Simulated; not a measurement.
# Ir4Sb4, PBEsol: a self-consistent calculation at fixed positions

Program: an electronic-structure code (development build), plane waves with its own PAW datasets. The cell is a known structure type with other elements put in, at an estimated volume. It was generated, and needn't be a real material.

## Input

Lengths are in Å, energies in eV and positions fractional. Keys for the starting density, mixing and convergence are left out.

```yaml
crystal:
  lattice:
    - [6.07272201, 0.0, 0.0]
    - [0.0, 3.92736889, 0.0]
    - [0.0, 0.0, 6.43107681]
  atoms:
    - { symbol: Ir, position: [0.0053, 0.25, 0.1942] }
    - { symbol: Ir, position: [0.4947, 0.75, 0.6942] }
    - { symbol: Ir, position: [0.5053, 0.25, 0.3058] }
    - { symbol: Ir, position: [0.9947, 0.75, 0.8058] }
    - { symbol: Sb, position: [0.1949, 0.25, 0.5915] }
    - { symbol: Sb, position: [0.3051, 0.75, 0.0915] }
    - { symbol: Sb, position: [0.6949, 0.25, 0.9085] }
    - { symbol: Sb, position: [0.8051, 0.75, 0.4085] }
kpoints:
  mp_grid: { grid: [3, 5, 3], shift: [0.5, 0.5, 0.5] }
magnetization:
  spin_polarized: false
scf:
  occupations: { method: fermi_dirac }
  lower_state_search: "off"
hamiltonian:
  pseudopotentials: { kind: paw }
  xc: pbesol
basis:
  ecutwfc: 420
```

## Result

- Free energy: -72829.4589 eV per cell, -9103.6824 eV per atom (its zero depends on the PAW datasets)
- Energy extrapolated to zero smearing: -72829.4100 eV per cell
- Valence electrons: 128
- k-points at the start of the run: 12
- Spin: not polarised

Electrons near each atom are the smooth valence density's integral over a sphere (radii in Å: Ir 1.40, Sb 1.40). The spheres may overlap, only waves up to 11 Å⁻¹ are summed, and the values aren't ionic charges.

| Atom | Electrons |
|---|---|
| Ir 1 | 16.05 |
| Ir 2 | 16.05 |
| Ir 3 | 16.05 |
| Ir 4 | 16.05 |
| Sb 5 | 13.29 |
| Sb 6 | 13.29 |
| Sb 7 | 13.29 |
| Sb 8 | 13.29 |

Long-wave Fourier components of the smooth valence density, as the integral over the cell of the density times exp(-iG·r), in electrons:

| h k l | d, Å | Re | Im |
|---|---|---|---|
| 1 0 1 | 4.415 | 5.11 | 0.00 |
| 1 0 -1 | 4.415 | 5.11 | 0.00 |
| 0 1 1 | 3.352 | -20.4 | 0.00 |
| 0 1 -1 | 3.352 | 20.4 | 0.00 |
| 0 0 2 | 3.216 | -17.3 | 0.00 |
| 2 0 0 | 3.036 | 13.0 | 0.00 |
| 1 1 1 | 2.934 | 26.9 | 0.00 |
| 1 1 -1 | 2.934 | 26.9 | 0.00 |
| 1 -1 1 | 2.934 | -26.9 | 0.00 |
| 1 -1 -1 | 2.934 | -26.9 | 0.00 |
| 1 0 2 | 2.842 | -29.8 | 0.00 |
| 1 0 -2 | 2.842 | 29.8 | 0.00 |
| 2 0 1 | 2.746 | 9.18 | 0.00 |
| 2 0 -1 | 2.746 | -9.18 | 0.00 |

This state isn't known to be the ground state.
